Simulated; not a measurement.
# TmSi2Ga2, r2SCAN: a self-consistent calculation at fixed positions

Program: an electronic-structure code (development build), plane waves with its own PAW datasets. The cell is a known structure type with other elements put in, then strained and with its atoms displaced. It was generated, and needn't be a real material.

## Input

Lengths are in Å, energies in eV and positions fractional. Keys for the starting density, mixing and convergence are left out.

```yaml
crystal:
  lattice:
    - [0.050796, 4.392479, -0.004205]
    - [4.273664, 0.050796, 0.021761]
    - [2.136846, 2.226543, -4.987876]
  atoms:
    - { symbol: Tm, position: [0.011405, 0.010372, 0.997077] }
    - { symbol: Si, position: [0.389123, 0.378091, 0.248674] }
    - { symbol: Si, position: [0.644316, 0.623663, 0.743428] }
    - { symbol: Ga, position: [0.739178, 0.245974, 0.507808] }
    - { symbol: Ga, position: [0.24925, 0.754384, 0.492835] }
kpoints:
  mp_grid: { grid: [5, 5, 4], shift: [0.0, 0.5, 0.5] }
magnetization:
  spin_polarized: false
scf:
  occupations: { method: fermi_dirac }
  lower_state_search: standard
hamiltonian:
  pseudopotentials: { kind: paw }
  xc: r2scan
basis:
  ecutwfc: 500
```

## Result

- Free energy: -21781.5556 eV per cell, -4356.3111 eV per atom (its zero depends on the PAW datasets)
- Energy extrapolated to zero smearing: -21781.3935 eV per cell
- Valence electrons: 57
- k-points at the start of the run: 50
- Spin: not polarised

Electrons near each atom are the smooth valence density's integral over a sphere (radii in Å: Tm 1.40, Si 1.40, Ga 1.40). The spheres may overlap, only waves up to 11 Å⁻¹ are summed, and the values aren't ionic charges.

| Atom | Electrons |
|---|---|
| Tm 1 | 20.85 |
| Si 2 | 3.49 |
| Si 3 | 3.51 |
| Ga 4 | 12.30 |
| Ga 5 | 12.30 |

Long-wave Fourier components of the smooth valence density, as its integral over the cell times exp(-iG·r), in electrons:

| h k l | d, Å | Re | Im |
|---|---|---|---|
| 0 0 1 | 4.997 | -2.93 | 0.40 |
| 1 0 1 | 4.024 | 15.0 | -0.75 |
| 1 0 0 | 4.017 | 14.7 | -1.03 |
| 0 1 0 | 3.943 | 15.7 | -1.17 |
| 0 1 1 | 3.914 | 15.7 | -0.90 |
| 1 1 1 | 3.099 | -0.20 | -2.75 |
| 1 -1 0 | 3.027 | -0.26 | -1.02 |
| 1 0 2 | 2.657 | 16.8 | -0.54 |
| 1 0 -1 | 2.651 | 17.0 | -1.40 |
| 1 1 0 | 2.640 | 31.3 | -1.39 |
| 0 1 -1 | 2.640 | 14.3 | -1.25 |
| 1 1 2 | 2.627 | 31.2 | -0.92 |
| 0 1 2 | 2.614 | 14.4 | -0.36 |
| 1 -1 1 | 2.599 | 31.1 | 0.78 |

This state isn't known to be the ground state.
